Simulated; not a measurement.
# O8Na2NiLi2, PBE +U: a self-consistent calculation at fixed positions

Program: an electronic-structure code (development build), plane waves with its own PAW datasets. The cell is a known structure type with other elements put in, at an estimated volume. It was generated, and needn't be a real material.

## Input

Lengths are in Å, energies in eV and positions fractional. Keys for the starting density, mixing and convergence are left out.

```yaml
crystal:
  lattice:
    - [5.04360659, 0.0, 0.0]
    - [2.26675411, 5.10080578, 0.0]
    - [0.41812879, 1.97460126, 5.62826797]
  atoms:
    - { symbol: O, position: [0.2779, 0.2686, 0.089], spin: 0.0 }
    - { symbol: O, position: [0.7221, 0.7314, 0.911], spin: 0.0 }
    - { symbol: Na, position: [0.2732, 0.9619, 0.3385], spin: 0.0 }
    - { symbol: Na, position: [0.7268, 0.0381, 0.6615], spin: 0.0 }
    - { symbol: Ni, position: [0.5, 0.5, 0.0], spin: 2.0 }
    - { symbol: O, position: [0.8479, 0.2218, 0.3494], spin: 0.0 }
    - { symbol: O, position: [0.1521, 0.7782, 0.6506], spin: 0.0 }
    - { symbol: Li, position: [0.943, 0.573, 0.236], spin: 0.0 }
    - { symbol: Li, position: [0.057, 0.427, 0.764], spin: 0.0 }
    - { symbol: O, position: [0.2377, 0.7505, 0.181], spin: 0.0 }
    - { symbol: O, position: [0.7623, 0.2495, 0.819], spin: 0.0 }
    - { symbol: O, position: [0.664, 0.7878, 0.4381], spin: 0.0 }
    - { symbol: O, position: [0.336, 0.2122, 0.5619], spin: 0.0 }
  symmetry: { detect: false, time_reversal: true }
kpoints:
  mp_grid: { grid: [4, 4, 3], shift: [0.5, 0.0, 0.5] }
magnetization:
  spin_polarized: true
scf:
  occupations: { method: methfessel_paxton, width: 0.1063 }
  lower_state_search: "off"
hamiltonian:
  pseudopotentials: { kind: paw }
  xc: pbe
  hubbard:
    projectors: all-electron-ortho-atomic
    sites: [{ species: Ni, l: d, u_eff: 2.35 }]
total_charge: 2
basis:
  ecutwfc: 420
```

## Result

- Free energy: -13743.2085 eV per cell, -1057.1699 eV per atom (its zero depends on the PAW datasets)
- Energy extrapolated to zero smearing: -13743.2090 eV per cell
- Valence electrons: 88
- k-points at the start of the run: 24
- Spin: collinear
- Total spin moment of the cell: about -10.0 μB

Electrons near each atom are the smooth valence density's integral over a sphere (radii in Å: O 0.95, Na 1.40, Ni 1.38, Li 1.40). The spheres may overlap, only waves up to 11 Å⁻¹ are summed, and the values aren't ionic charges. The spin moments are the program's own, from other spheres that don't overlap.

| Atom | Electrons | Spin moment, μB |
|---|---|---|
| O 1 | 5.32 | -0.97 |
| O 2 | 5.32 | -0.97 |
| Na 3 | 10.07 | -0.02 |
| Na 4 | 10.07 | -0.02 |
| Ni 5 | 17.37 | 0.97 |
| O 6 | 5.19 | -1.30 |
| O 7 | 5.19 | -1.30 |
| Li 8 | 3.10 | -0.01 |
| Li 9 | 3.10 | -0.01 |
| O 10 | 5.27 | -1.03 |
| O 11 | 5.27 | -1.03 |
| O 12 | 5.16 | -1.42 |
| O 13 | 5.16 | -1.42 |

Eigenvalues of the Hubbard occupation matrices (spin up; spin down):

- Ni 5 3d: 0.75 0.94 0.95 0.97 0.97; 0.17 0.37 1.00 1.00 1.00

Long-wave Fourier components of the smooth valence density, as its integral over the cell times exp(-iG·r), in electrons:

| h k l | d, Å | Re | Im |
|---|---|---|---|
| 0 0 1 | 5.628 | 5.56 | 0.00 |
| 0 1 0 | 4.813 | -1.48 | 0.00 |
| 1 0 0 | 4.596 | -13.8 | 0.00 |
| 0 1 1 | 4.459 | -23.3 | 0.00 |
| 1 1 0 | 4.314 | 12.1 | 0.00 |
| 1 1 1 | 3.875 | -1.17 | 0.00 |
| 1 0 -1 | 3.697 | 2.22 | 0.00 |
| 1 0 1 | 3.437 | -27.2 | 0.00 |
| 0 1 -1 | 3.175 | -28.8 | 0.00 |
| 1 1 -1 | 3.101 | 25.2 | 0.00 |
| 0 1 2 | 2.880 | -16.5 | 0.00 |
| 0 0 2 | 2.814 | 5.12 | 0.00 |
| 1 -1 0 | 2.803 | 5.69 | 0.00 |
| 1 -1 -1 | 2.788 | 23.6 | 0.00 |

This state isn't known to be the ground state.
